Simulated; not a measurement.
# RhEr, PBE with spin-orbit coupling: a self-consistent calculation at fixed positions

Program: an electronic-structure code (development build), plane waves with its own PAW datasets. The cell matches entry 2310285 of the Crystallography Open Database, at 0.972 times its volume per atom.

## Input

Lengths are in Å, energies in eV and positions fractional. Keys for the starting density, mixing and convergence are left out.

```yaml
crystal:
  lattice:
    - [3.34044699, 0.0, 0.0]
    - [0.0, 3.34044699, 0.0]
    - [0.0, 0.0, 3.34044699]
  atoms:
    - { symbol: Rh, position: [0.5, 0.5, 0.5], spin: 1, spin_axis: [1.0, 0.0, 0.0] }
    - { symbol: Er, position: [0.0, 0.0, 0.0], spin: 3, spin_axis: [1.0, 0.0, 0.0] }
kpoints:
  mp_grid: { grid: [5, 5, 5], shift: [0.5, 0.5, 0.5] }
magnetization:
  noncollinear: true
  spin_orbit: true
scf:
  occupations: { method: gaussian, width: 0.0812 }
hamiltonian:
  pseudopotentials: { kind: paw_fr }
  xc: pbe
basis:
  ecutwfc: 420
```

## Result

- Free energy: -18507.3487 eV per cell, -9253.6744 eV per atom (its zero depends on the PAW datasets)
- Energy extrapolated to zero smearing: -18507.3406 eV per cell
- Valence electrons: 39
- k-points at the start of the run: 18
- Spin: spinor wavefunctions
- Total spin moment of the cell: about (2.3, 0.0, 0.0) μB

Electrons near each atom are the smooth valence density's integral over a sphere (radii in Å: Rh 1.40, Er 1.40). The spheres may overlap, only waves up to 11 Å⁻¹ are summed, and the values aren't ionic charges. The spin moments are the program's own, under a smooth weight round each atom that overlaps its neighbours', so an atom can show some of a neighbour's spin and they needn't add up to the total.

| Atom | Electrons | Spin moment (x, y, z), μB |
|---|---|---|
| Rh 1 | 16.30 | 0.03, 0.00, 0.00 |
| Er 2 | 20.14 | 2.21, 0.00, 0.00 |

Long-wave Fourier components of the smooth valence density, as its integral over the cell times exp(-iG·r), in electrons:

| h k l | d, Å | Re | Im |
|---|---|---|---|
| 0 0 1 | 3.340 | 3.78 | 0.00 |
| 0 1 0 | 3.340 | 3.78 | 0.00 |
| 1 0 0 | 3.340 | 3.78 | 0.00 |
| 0 1 1 | 2.362 | 20.4 | 0.00 |
| 0 1 -1 | 2.362 | 20.4 | 0.00 |
| 1 0 1 | 2.362 | 20.4 | 0.00 |
| 1 0 -1 | 2.362 | 20.4 | 0.00 |
| 1 1 0 | 2.362 | 20.4 | 0.00 |
| 1 -1 0 | 2.362 | 20.4 | 0.00 |
| 1 1 1 | 1.929 | 3.51 | 0.00 |
| 1 1 -1 | 1.929 | 3.51 | 0.00 |
| 1 -1 1 | 1.929 | 3.51 | 0.00 |
| 1 -1 -1 | 1.929 | 3.51 | 0.00 |
| 0 0 2 | 1.670 | 12.8 | 0.00 |

A later search on this cell and these settings reached a state 22 meV per atom lower, so the state above isn't the ground state. An open f shell has many self-consistent states, and a run often ends in a higher one.
